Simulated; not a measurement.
# S3SnSr, r2SCAN: a self-consistent calculation at fixed positions

Program: an electronic-structure code (development build), plane waves with its own PAW datasets. The cell is a known structure type with other elements put in, then strained and with its atoms displaced. It was generated, and needn't be a real material.

## Input

Lengths are in Å, energies in eV and positions fractional. Keys for the starting density, mixing and convergence are left out.

```yaml
crystal:
  lattice:
    - [4.513364, -0.02707, 0.058772]
    - [-0.02707, 4.44852, 0.022316]
    - [0.058772, 0.022316, 4.630814]
  atoms:
    - { symbol: S, position: [0.459944, 0.036415, 0.022785] }
    - { symbol: S, position: [0.992442, 0.511306, 0.985049] }
    - { symbol: S, position: [0.019783, 0.992464, 0.535214] }
    - { symbol: Sn, position: [0.029183, 0.05975, 0.013136] }
    - { symbol: Sr, position: [0.499787, 0.491147, 0.520081] }
kpoints:
  mp_grid: { grid: [4, 4, 4], shift: [0.5, 0.0, 0.0] }
magnetization:
  spin_polarized: false
scf:
  occupations: { method: fermi_dirac, width: 0.0303 }
  lower_state_search: "off"
hamiltonian:
  pseudopotentials: { kind: paw }
  xc: r2scan
basis:
  ecutwfc: 500
```

## Result

- Free energy: -12310.4783 eV per cell, -2462.0957 eV per atom (its zero depends on the PAW datasets)
- Energy extrapolated to zero smearing: -12310.4774 eV per cell
- Valence electrons: 42
- k-points at the start of the run: 32
- Spin: not polarised

Electrons near each atom are the smooth valence density's integral over a sphere (radii in Å: S 1.32, Sn 1.40, Sr 1.40). The spheres may overlap, only waves up to 11 Å⁻¹ are summed, and the values aren't ionic charges.

| Atom | Electrons |
|---|---|
| S 1 | 6.06 |
| S 2 | 5.95 |
| S 3 | 5.72 |
| Sn 4 | 13.53 |
| Sr 5 | 8.00 |

Long-wave Fourier components of the smooth valence density, as the integral over the cell of the density times exp(-iG·r), in electrons:

| h k l | d, Å | Re | Im |
|---|---|---|---|
| 0 0 1 | 4.630 | 8.29 | 0.74 |
| 1 0 0 | 4.512 | 8.02 | -3.37 |
| 0 1 0 | 4.448 | 7.25 | -4.71 |
| 1 0 1 | 3.274 | 10.4 | -1.78 |
| 0 1 1 | 3.224 | 9.40 | -4.84 |
| 0 1 -1 | 3.192 | 10.1 | -2.16 |
| 1 0 -1 | 3.190 | 10.5 | -1.86 |
| 1 -1 0 | 3.187 | 10.5 | -0.93 |
| 1 1 0 | 3.148 | 8.92 | -4.47 |
| 1 -1 1 | 2.639 | -2.72 | 1.14 |
| 1 1 1 | 2.634 | -4.35 | -3.40 |
| 1 -1 -1 | 2.612 | -2.75 | 0.26 |
| 1 1 -1 | 2.574 | -3.39 | -4.41 |
| 0 0 2 | 2.315 | 13.6 | -2.63 |

This state isn't known to be the ground state.
